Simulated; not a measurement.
# Ag8Se4, r2SCAN: a self-consistent calculation at fixed positions

Program: an electronic-structure code (development build), plane waves with its own PAW datasets. The cell is strained, with displaced atoms. It was generated, and needn't be a real material.

## Input

Lengths are in Å, energies in eV and positions fractional. Keys for the starting density, mixing and convergence are left out.

```yaml
crystal:
  lattice:
    - [7.196165, -0.052952, -0.038952]
    - [-0.058961, 7.923784, -0.040389]
    - [-0.023923, -0.022279, 4.364579]
  atoms:
    - { symbol: Ag, position: [0.383535, 0.002153, 0.98674] }
    - { symbol: Ag, position: [0.614649, 0.989437, 0.497106] }
    - { symbol: Ag, position: [0.377785, 0.49212, 0.027214] }
    - { symbol: Ag, position: [0.640145, 0.507707, 0.512917] }
    - { symbol: Ag, position: [0.13505, 0.233536, 0.015169] }
    - { symbol: Ag, position: [0.873183, 0.771634, 0.514583] }
    - { symbol: Ag, position: [0.112854, 0.775839, 0.965177] }
    - { symbol: Ag, position: [0.882655, 0.232698, 0.474116] }
    - { symbol: Se, position: [0.300319, 0.281645, 0.507781] }
    - { symbol: Se, position: [0.712057, 0.726289, 0.015337] }
    - { symbol: Se, position: [0.301098, 0.730287, 0.472984] }
    - { symbol: Se, position: [0.712534, 0.27907, 0.976151] }
kpoints:
  mp_grid: { grid: [3, 3, 4], shift: [0.5, 0.0, 0.5] }
magnetization:
  spin_polarized: false
scf:
  occupations: { method: fermi_dirac, width: 0.0174 }
  lower_state_search: "off"
hamiltonian:
  pseudopotentials: { kind: paw }
  xc: r2scan
basis:
  ecutwfc: 500
```

## Result

- Free energy: -82742.7132 eV per cell, -6895.2261 eV per atom (its zero depends on the PAW datasets)
- Energy extrapolated to zero smearing: -82742.7116 eV per cell
- Valence electrons: 216
- k-points at the start of the run: 18
- Spin: not polarised

Electrons near each atom are the smooth valence density's integral over a sphere (radii in Å: Ag 1.40, Se 1.40). The spheres may overlap, only waves up to 11 Å⁻¹ are summed, and the values aren't ionic charges.

| Atom | Electrons |
|---|---|
| Ag 1 | 18.05 |
| Ag 2 | 18.04 |
| Ag 3 | 18.04 |
| Ag 4 | 18.04 |
| Ag 5 | 18.23 |
| Ag 6 | 18.29 |
| Ag 7 | 18.16 |
| Ag 8 | 18.17 |
| Se 9 | 15.10 |
| Se 10 | 15.11 |
| Se 11 | 15.02 |
| Se 12 | 15.06 |

Long-wave Fourier components of the smooth valence density, as the integral over the cell of the density times exp(-iG·r), in electrons:

| h k l | d, Å | Re | Im |
|---|---|---|---|
| 0 1 0 | 7.923 | -0.71 | 0.97 |
| 1 0 0 | 7.195 | -16.1 | 1.60 |
| 1 -1 0 | 5.366 | 10.5 | -1.91 |
| 1 1 0 | 5.287 | 1.83 | -1.81 |
| 0 0 1 | 4.364 | -0.41 | -0.46 |
| 0 2 0 | 3.961 | -46.0 | 6.67 |
| 0 1 -1 | 3.839 | 2.97 | -5.43 |
| 0 1 1 | 3.806 | -2.31 | -0.37 |
| 1 0 -1 | 3.750 | 2.65 | -34.2 |
| 1 0 1 | 3.713 | -1.44 | -31.4 |
| 2 0 0 | 3.598 | -38.5 | 3.85 |
| 1 -2 0 | 3.492 | -67.0 | 0.51 |
| 1 2 0 | 3.449 | -63.6 | 0.42 |
| 1 1 -1 | 3.391 | 3.57 | -6.52 |

This state isn't known to be the ground state.
